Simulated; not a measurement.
# Be18O18, r2SCAN +U: a self-consistent calculation at fixed positions

Program: an electronic-structure code (development build), plane waves with its own PAW datasets. The cell is a crystal's, with a point defect. It was generated, and needn't be a real material.

## Input

Lengths are in Å, energies in eV and positions fractional. Keys for the starting density, mixing and convergence are left out.

```yaml
crystal:
  lattice:
    - [8.20456653, 0.0, 0.0]
    - [-4.10228327, 7.10536304, 0.0]
    - [0.0, 0.0, 4.41679165]
  atoms:
    - { symbol: Be, position: [0.111111111, 0.888888889, 0.0] }
    - { symbol: Be, position: [0.111111111, 0.222222222, 0.0] }
    - { symbol: Be, position: [0.12847572, 0.56423786, 0.00945503] }
    - { symbol: Be, position: [0.444444444, 0.888888889, 0.0] }
    - { symbol: Be, position: [0.444444444, 0.222222222, 0.0] }
    - { symbol: Be, position: [0.444444444, 0.555555556, 0.0] }
    - { symbol: Be, position: [0.777777778, 0.888888889, 0.0] }
    - { symbol: Be, position: [0.769095473, 0.204857613, 0.00945503] }
    - { symbol: Be, position: [0.769095473, 0.56423786, 0.00945503] }
    - { symbol: Be, position: [0.222222222, 0.777777778, 0.5] }
    - { symbol: Be, position: [0.222222222, 0.111111111, 0.5] }
    - { symbol: Be, position: [0.222222222, 0.444444444, 0.5] }
    - { symbol: Be, position: [0.555555556, 0.777777778, 0.5] }
    - { symbol: Be, position: [0.555555556, 0.111111111, 0.5] }
    - { symbol: Be, position: [0.555555556, 0.444444444, 0.5] }
    - { symbol: Be, position: [0.888888889, 0.777777778, 0.5] }
    - { symbol: Be, position: [0.888888889, 0.111111111, 0.5] }
    - { symbol: Be, position: [0.888888889, 0.444444444, 0.470508538] }
    - { symbol: O, position: [0.111111111, 0.888888889, 0.379] }
    - { symbol: O, position: [0.111111111, 0.222222222, 0.379] }
    - { symbol: O, position: [0.111111111, 0.555555556, 0.379] }
    - { symbol: O, position: [0.444444444, 0.888888889, 0.379] }
    - { symbol: O, position: [0.444444444, 0.222222222, 0.379] }
    - { symbol: O, position: [0.444444444, 0.555555556, 0.379] }
    - { symbol: O, position: [0.777777778, 0.888888889, 0.379] }
    - { symbol: O, position: [0.777777778, 0.222222222, 0.379] }
    - { symbol: O, position: [0.777777778, 0.555555556, 0.379] }
    - { symbol: O, position: [0.222222222, 0.777777778, 0.879] }
    - { symbol: O, position: [0.222222222, 0.111111111, 0.879] }
    - { symbol: O, position: [0.222222222, 0.444444444, 0.879] }
    - { symbol: O, position: [0.555555556, 0.777777778, 0.879] }
    - { symbol: O, position: [0.555555556, 0.111111111, 0.879] }
    - { symbol: O, position: [0.555555556, 0.444444444, 0.879] }
    - { symbol: O, position: [0.888888889, 0.777777778, 0.879] }
    - { symbol: O, position: [0.888888889, 0.111111111, 0.879] }
    - { symbol: O, position: [0.888888889, 0.444444444, 0.879], spin: 1.0 }
kpoints:
  mp_grid: { grid: [3, 3, 4], shift: [0.0, 0.0, 0.0] }
magnetization:
  spin_polarized: true
scf:
  occupations: { method: fermi_dirac }
hamiltonian:
  pseudopotentials: { kind: paw }
  xc: r2scan
  hubbard:
    projectors: all-electron-ortho-atomic
    sites: [{ species: O, l: p, u_eff: 5.33 }]
basis:
  ecutwfc: 500
total_charge: 1
```

## Result

- Free energy: -11960.0540 eV per cell, -332.2237 eV per atom (its zero depends on the PAW datasets)
- Energy extrapolated to zero smearing: -11960.0540 eV per cell
- Valence electrons: 143
- k-points at the start of the run: 19 (the crystal's symmetry wasn't imposed)
- Spin: collinear
- Total spin moment of the cell: about 1.0 μB

Electrons near each atom are the smooth valence density's integral over a sphere (radii in Å: Be 1.31, O 0.95). The spheres may overlap, only waves up to 11 Å⁻¹ are summed, and the values aren't ionic charges. The spin moments are the program's own, from other spheres that don't overlap.

| Atom | Electrons | Spin moment, μB |
|---|---|---|
| Be 1 | 4.09 | 0.00 |
| Be 2 | 4.09 | 0.00 |
| Be 3 | 4.12 | 0.00 |
| Be 4 | 4.09 | 0.00 |
| Be 5 | 4.09 | 0.00 |
| Be 6 | 4.10 | 0.00 |
| Be 7 | 4.09 | 0.00 |
| Be 8 | 4.06 | 0.01 |
| Be 9 | 4.12 | 0.00 |
| Be 10 | 4.09 | 0.00 |
| Be 11 | 4.09 | 0.00 |
| Be 12 | 4.09 | 0.00 |
| Be 13 | 4.10 | 0.00 |
| Be 14 | 4.09 | 0.00 |
| Be 15 | 4.09 | 0.00 |
| Be 16 | 4.09 | 0.00 |
| Be 17 | 4.09 | 0.00 |
| Be 18 | 4.12 | 0.00 |
| O 19 | 5.99 | 0.00 |
| O 20 | 5.99 | 0.00 |
| O 21 | 6.01 | 0.00 |
| O 22 | 5.99 | 0.00 |
| O 23 | 5.99 | 0.00 |
| O 24 | 5.99 | 0.00 |
| O 25 | 5.99 | 0.00 |
| O 26 | 6.00 | 0.02 |
| O 27 | 6.01 | 0.00 |
| O 28 | 5.99 | 0.02 |
| O 29 | 5.99 | 0.00 |
| O 30 | 6.00 | 0.00 |
| O 31 | 5.99 | 0.00 |
| O 32 | 5.99 | 0.02 |
| O 33 | 6.00 | 0.00 |
| O 34 | 5.99 | 0.02 |
| O 35 | 5.99 | 0.02 |
| O 36 | 5.59 | 0.69 |

Long-wave Fourier components of the smooth valence density, as its integral over the cell times exp(-iG·r), in electrons:

| h k l | d, Å | Re | Im |
|---|---|---|---|
| 1 -1 0 | 7.105 | 0.51 | 0.26 |
| 0 1 0 | 7.105 | 0.44 | 0.26 |
| 1 0 0 | 7.105 | -0.48 | -0.31 |
| 0 0 1 | 4.417 | -0.29 | -0.61 |
| 1 -2 0 | 4.102 | -0.46 | 0.01 |
| 2 -1 0 | 4.102 | 0.27 | 0.47 |
| 1 1 0 | 4.102 | 0.22 | 0.40 |
| 1 -1 1 | 3.751 | 0.19 | 0.59 |
| 1 -1 -1 | 3.751 | 0.47 | -0.22 |
| 0 1 1 | 3.751 | 0.14 | 0.50 |
| 0 1 -1 | 3.751 | 0.42 | -0.21 |
| 1 0 1 | 3.751 | -0.04 | -0.51 |
| 1 0 -1 | 3.751 | -0.60 | 0.13 |
| 2 -2 0 | 3.553 | -0.37 | -0.42 |

This state isn't known to be the ground state.
